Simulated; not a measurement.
# S7Be4Te, a composed functional: a self-consistent calculation at fixed positions

Program: an electronic-structure code (development build), plane waves with its own PAW datasets. The cell is a known structure type with other elements put in, at an estimated volume. It was generated, and needn't be a real material.

## Input

Lengths are in Å, energies in eV and positions fractional. Keys for the starting density, mixing and convergence are left out.

```yaml
crystal:
  lattice:
    - [0.0, 4.530282, 4.530282]
    - [4.530282, 0.0, 4.530282]
    - [4.530282, 4.530282, 0.0]
  atoms:
    - { symbol: S, position: [0.75, 0.75, 0.75] }
    - { symbol: S, position: [0.7468, 0.2532, 0.2532] }
    - { symbol: S, position: [0.7468, 0.2532, 0.7468] }
    - { symbol: S, position: [0.2532, 0.7468, 0.7468] }
    - { symbol: S, position: [0.2532, 0.7468, 0.2532] }
    - { symbol: S, position: [0.7468, 0.7468, 0.2532] }
    - { symbol: S, position: [0.2532, 0.2532, 0.7468] }
    - { symbol: Be, position: [0.627, 0.627, 0.627] }
    - { symbol: Be, position: [0.119, 0.627, 0.627] }
    - { symbol: Be, position: [0.627, 0.627, 0.119] }
    - { symbol: Be, position: [0.627, 0.119, 0.627] }
    - { symbol: Te, position: [0.0, 0.0, 0.0] }
kpoints:
  mp_grid: { grid: [4, 4, 4], shift: [0.0, 0.0, 0.0] }
magnetization:
  spin_polarized: false
scf:
  occupations: { method: fermi_dirac }
  lower_state_search: "off"
hamiltonian:
  pseudopotentials: { kind: paw }
  xc: { exchange: r2scan, correlation: pbesol }
basis:
  ecutwfc: 500
```

## Result

- Free energy: -13743.2392 eV per cell, -1145.2699 eV per atom (its zero depends on the PAW datasets)
- Energy extrapolated to zero smearing: -13743.2016 eV per cell
- Valence electrons: 66
- k-points at the start of the run: 8
- Spin: not polarised

Electrons near each atom are the smooth valence density's integral over a sphere (radii in Å: S 1.32, Be 1.31, Te 1.40). The spheres may overlap, only waves up to 11 Å⁻¹ are summed, and the values aren't ionic charges.

| Atom | Electrons |
|---|---|
| S 1 | 5.94 |
| S 2 | 5.77 |
| S 3 | 5.77 |
| S 4 | 5.77 |
| S 5 | 5.77 |
| S 6 | 5.77 |
| S 7 | 5.77 |
| Be 8 | 3.22 |
| Be 9 | 3.22 |
| Be 10 | 3.22 |
| Be 11 | 3.22 |
| Te 12 | 14.71 |

Long-wave Fourier components of the smooth valence density, as its integral over the cell times exp(-iG·r), in electrons:

| h k l | d, Å | Re | Im |
|---|---|---|---|
| 0 0 1 | 5.231 | 10.5 | 6.37 |
| 0 1 0 | 5.231 | 10.5 | 6.37 |
| 1 0 0 | 5.231 | 10.5 | 6.37 |
| 1 1 1 | 5.231 | 10.5 | -6.37 |
| 0 1 1 | 4.530 | 15.9 | 0.00 |
| 1 0 1 | 4.530 | 15.9 | 0.00 |
| 1 1 0 | 4.530 | 15.9 | 0.00 |
| 1 2 1 | 3.203 | 6.61 | 0.00 |
| 2 1 1 | 3.203 | 6.61 | 0.00 |
| 0 1 -1 | 3.203 | 6.61 | 0.00 |
| 1 0 -1 | 3.203 | 6.61 | 0.00 |
| 1 1 2 | 3.203 | 6.61 | 0.00 |
| 1 -1 0 | 3.203 | 6.61 | 0.00 |
| 1 1 -1 | 2.732 | 9.37 | 1.74 |

This state isn't known to be the ground state.
